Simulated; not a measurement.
# N3SrSc, BLYP: a self-consistent calculation at fixed positions

Program: an electronic-structure code (development build), plane waves with its own PAW datasets. The cell is a known structure type with other elements put in, at an estimated volume. It was generated, and needn't be a real material.

## Input

Lengths are in Å, energies in eV and positions fractional. Keys for the starting density, mixing and convergence are left out.

```yaml
crystal:
  lattice:
    - [4.165594, 0.0, 0.0]
    - [0.0, 4.165594, 0.0]
    - [0.0, 0.0, 4.165594]
  atoms:
    - { symbol: "N", position: [0.5, 0.0, 0.0] }
    - { symbol: "N", position: [0.0, 0.5, 0.0] }
    - { symbol: "N", position: [0.0, 0.0, 0.5] }
    - { symbol: Sr, position: [0.5, 0.5, 0.5] }
    - { symbol: Sc, position: [0.0, 0.0, 0.0] }
kpoints:
  mp_grid: { grid: [4, 4, 4], shift: [0.5, 0.5, 0.5] }
magnetization:
  spin_polarized: false
scf:
  occupations: { method: fermi_dirac }
  lower_state_search: "off"
hamiltonian:
  pseudopotentials: { kind: paw }
  xc: blyp
basis:
  ecutwfc: 420
```

## Result

- Free energy: -6854.8524 eV per cell, -1370.9705 eV per atom (its zero depends on the PAW datasets)
- Energy extrapolated to zero smearing: -6854.7500 eV per cell
- Valence electrons: 36
- k-points at the start of the run: 4
- Spin: not polarised

Electrons near each atom are the smooth valence density's integral over a sphere (radii in Å: N 1.02, Sr 1.40, Sc 1.40). The spheres may overlap, only waves up to 11 Å⁻¹ are summed, and the values aren't ionic charges.

| Atom | Electrons |
|---|---|
| N 1 | 4.61 |
| N 2 | 4.61 |
| N 3 | 4.61 |
| Sr 4 | 8.01 |
| Sc 5 | 10.49 |

Long-wave Fourier components of the smooth valence density, as its integral over the cell times exp(-iG·r), in electrons:

| h k l | d, Å | Re | Im |
|---|---|---|---|
| 0 0 1 | 4.166 | 5.80 | 0.00 |
| 0 1 0 | 4.166 | 5.80 | 0.00 |
| 1 0 0 | 4.166 | 5.80 | 0.00 |
| 0 1 1 | 2.946 | 7.47 | 0.00 |
| 0 1 -1 | 2.946 | 7.47 | 0.00 |
| 1 0 1 | 2.946 | 7.47 | 0.00 |
| 1 0 -1 | 2.946 | 7.47 | 0.00 |
| 1 1 0 | 2.946 | 7.47 | 0.00 |
| 1 -1 0 | 2.946 | 7.47 | 0.00 |
| 1 1 1 | 2.405 | -6.30 | 0.00 |
| 1 1 -1 | 2.405 | -6.30 | 0.00 |
| 1 -1 1 | 2.405 | -6.30 | 0.00 |
| 1 -1 -1 | 2.405 | -6.30 | 0.00 |
| 0 0 2 | 2.083 | 13.4 | 0.00 |

This state isn't known to be the ground state.
